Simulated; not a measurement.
# Ca8Au8Bi8Co, a composed functional: a self-consistent calculation at fixed positions

Program: an electronic-structure code (development build), plane waves with its own PAW datasets. The cell is a crystal's, with a point defect. It was generated, and needn't be a real material.

## Input

Lengths are in Å, energies in eV and positions fractional. Keys for the starting density, mixing and convergence are left out.

```yaml
crystal:
  lattice:
    - [-6.713359, 3.353557, 3.350867]
    - [3.360961, -3.357019, 6.71376]
    - [6.717115, 6.712828, 0.001799]
  atoms:
    - { symbol: Ca, position: [0.980569, 0.998598, 0.98756] }
    - { symbol: Ca, position: [0.98725, 0.99164, 0.524452] }
    - { symbol: Ca, position: [0.000255, 0.53051, 0.761038] }
    - { symbol: Ca, position: [0.970309, 0.496151, 0.226553] }
    - { symbol: Ca, position: [0.49369, 0.759113, 0.094471] }
    - { symbol: Ca, position: [0.501996, 0.762869, 0.607502] }
    - { symbol: Ca, position: [0.519037, 0.263403, 0.35693] }
    - { symbol: Ca, position: [0.509771, 0.242395, 0.875824] }
    - { symbol: Au, position: [0.13602, 0.196207, 0.290638] }
    - { symbol: Au, position: [0.127459, 0.150218, 0.8133] }
    - { symbol: Au, position: [0.158957, 0.686985, 0.069323] }
    - { symbol: Au, position: [0.1472, 0.715202, 0.535074] }
    - { symbol: Au, position: [0.6052, 0.920303, 0.415747] }
    - { symbol: Au, position: [0.614601, 0.943527, 0.889453] }
    - { symbol: Au, position: [0.626219, 0.424864, 0.642374] }
    - { symbol: Au, position: [0.652323, 0.413675, 0.17151] }
    - { symbol: Bi, position: [0.235698, 0.347328, 0.566947] }
    - { symbol: Bi, position: [0.225843, 0.367253, 0.041681] }
    - { symbol: Bi, position: [0.239755, 0.881707, 0.322542] }
    - { symbol: Bi, position: [0.228493, 0.878523, 0.803821] }
    - { symbol: Bi, position: [0.774194, 0.131027, 0.186213] }
    - { symbol: Bi, position: [0.762644, 0.135859, 0.699621] }
    - { symbol: Bi, position: [0.756078, 0.638829, 0.943561] }
    - { symbol: Bi, position: [0.735684, 0.596634, 0.445424] }
    - { symbol: Co, position: [0.831494, 0.722491, 0.225319] }
kpoints:
  mp_grid: { grid: [3, 3, 2], shift: [0.0, 0.0, 0.5] }
magnetization:
  spin_polarized: false
scf:
  occupations: { method: fermi_dirac }
  lower_state_search: "off"
hamiltonian:
  pseudopotentials: { kind: paw }
  xc: { exchange: { rpw86: 0.47, b88: 0.53 }, correlation: lyp }
basis:
  ecutwfc: 420
```

## Result

- Free energy: -224894.5383 eV per cell, -8995.7815 eV per atom (its zero depends on the PAW datasets)
- Energy extrapolated to zero smearing: -224894.4111 eV per cell
- Valence electrons: 369
- k-points at the start of the run: 9
- Spin: not polarised

Electrons near each atom are the smooth valence density's integral over a sphere (radii in Å: Ca 1.40, Au 1.40, Bi 1.40, Co 1.39). The spheres may overlap, only waves up to 11 Å⁻¹ are summed, and the values aren't ionic charges.

| Atom | Electrons |
|---|---|
| Ca 1 | 8.73 |
| Ca 2 | 8.62 |
| Ca 3 | 8.55 |
| Ca 4 | 8.94 |
| Ca 5 | 8.65 |
| Ca 6 | 8.73 |
| Ca 7 | 8.69 |
| Ca 8 | 8.60 |
| Au 9 | 18.01 |
| Au 10 | 18.22 |
| Au 11 | 18.04 |
| Au 12 | 18.04 |
| Au 13 | 18.00 |
| Au 14 | 18.06 |
| Au 15 | 18.04 |
| Au 16 | 18.17 |
| Bi 17 | 12.95 |
| Bi 18 | 13.04 |
| Bi 19 | 13.04 |
| Bi 20 | 13.15 |
| Bi 21 | 13.04 |
| Bi 22 | 13.05 |
| Bi 23 | 13.06 |
| Bi 24 | 13.12 |
| Co 25 | 16.72 |

Long-wave Fourier components of the smooth valence density, as the integral over the cell of the density times exp(-iG·r), in electrons:

| h k l | d, Å | Re | Im |
|---|---|---|---|
| 0 0 1 | 9.079 | 2.87 | -14.8 |
| 0 1 0 | 8.098 | 6.17 | 13.5 |
| 1 0 0 | 7.746 | 10.4 | 13.6 |
| 1 0 -1 | 6.992 | -4.06 | 9.95 |
| 0 1 -1 | 6.201 | -11.1 | -17.2 |
| 1 -1 0 | 6.161 | 4.85 | -16.9 |
| 0 1 1 | 5.897 | 12.6 | 13.0 |
| 1 -1 -1 | 5.633 | 10.1 | 11.2 |
| 1 0 1 | 5.189 | 22.2 | -6.97 |
| 1 1 0 | 5.165 | -3.89 | -7.52 |
| 1 1 -1 | 5.006 | -8.73 | -7.43 |
| 1 -1 1 | 4.691 | -10.2 | 2.33 |
| 1 0 -2 | 4.540 | -21.2 | -9.16 |
| 0 0 2 | 4.539 | -11.3 | -3.85 |

This state isn't known to be the ground state. Spin polarisation was switched off, and a magnetic state may lie much lower.
